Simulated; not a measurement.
# Sr2H2Te2, PBE: a self-consistent calculation at fixed positions

Program: an electronic-structure code (development build), plane waves with its own PAW datasets. The cell is a known structure type with other elements put in, then strained and with its atoms displaced. It was generated, and needn't be a real material.

## Input

Lengths are in Å, energies in eV and positions fractional. Keys for the starting density, mixing and convergence are left out.

```yaml
crystal:
  lattice:
    - [4.169038, -0.016339, 0.062333]
    - [-0.016339, 4.178808, 0.003876]
    - [0.120501, 0.007493, 8.048952]
  atoms:
    - { symbol: Sr, position: [0.980214, 0.547527, 0.17857] }
    - { symbol: Sr, position: [0.422719, 0.009192, 0.828001] }
    - { symbol: H, position: [0.022887, 0.998338, 0.013444] }
    - { symbol: H, position: [0.494288, 0.526754, 0.010739] }
    - { symbol: Te, position: [0.027904, 0.52036, 0.667695] }
    - { symbol: Te, position: [0.494904, 0.026113, 0.321625] }
kpoints:
  mp_grid: { grid: [4, 4, 3], shift: [0.0, 0.0, 0.5] }
magnetization:
  spin_polarized: false
scf:
  occupations: { method: fermi_dirac }
  lower_state_search: "off"
hamiltonian:
  pseudopotentials: { kind: paw }
  xc: pbe
basis:
  ecutwfc: 420
```

## Result

- Free energy: -21083.2360 eV per cell, -3513.8727 eV per atom (its zero depends on the PAW datasets)
- Energy extrapolated to zero smearing: -21083.1805 eV per cell
- Valence electrons: 54
- k-points at the start of the run: 26
- Spin: not polarised

Electrons near each atom are the smooth valence density's integral over a sphere (radii in Å: Sr 1.40, H 0.66, Te 1.40). The spheres may overlap, only waves up to 11 Å⁻¹ are summed, and the values aren't ionic charges.

| Atom | Electrons |
|---|---|
| Sr 1 | 8.13 |
| Sr 2 | 8.14 |
| H 3 | 0.64 |
| H 4 | 0.62 |
| Te 5 | 14.11 |
| Te 6 | 14.09 |

Long-wave Fourier components of the smooth valence density, as its integral over the cell times exp(-iG·r), in electrons:

| h k l | d, Å | Re | Im |
|---|---|---|---|
| 0 0 1 | 8.046 | -3.81 | -0.78 |
| 0 1 0 | 4.179 | 0.21 | 1.25 |
| 1 0 0 | 4.168 | 0.55 | -4.81 |
| 0 0 2 | 4.023 | -18.7 | -0.86 |
| 1 0 1 | 3.747 | 3.93 | 9.77 |
| 0 1 1 | 3.712 | 0.00 | -8.50 |
| 0 1 -1 | 3.705 | 2.03 | 10.2 |
| 1 0 -1 | 3.656 | -4.84 | -9.73 |
| 1 -1 0 | 2.962 | -24.8 | -5.52 |
| 1 1 0 | 2.939 | -24.8 | 2.66 |
| 1 0 2 | 2.939 | 1.54 | -20.2 |
| 0 1 2 | 2.901 | 2.66 | 21.6 |
| 0 1 -2 | 2.895 | -4.18 | -22.0 |
| 1 0 -2 | 2.852 | -0.46 | 22.9 |

This state isn't known to be the ground state.
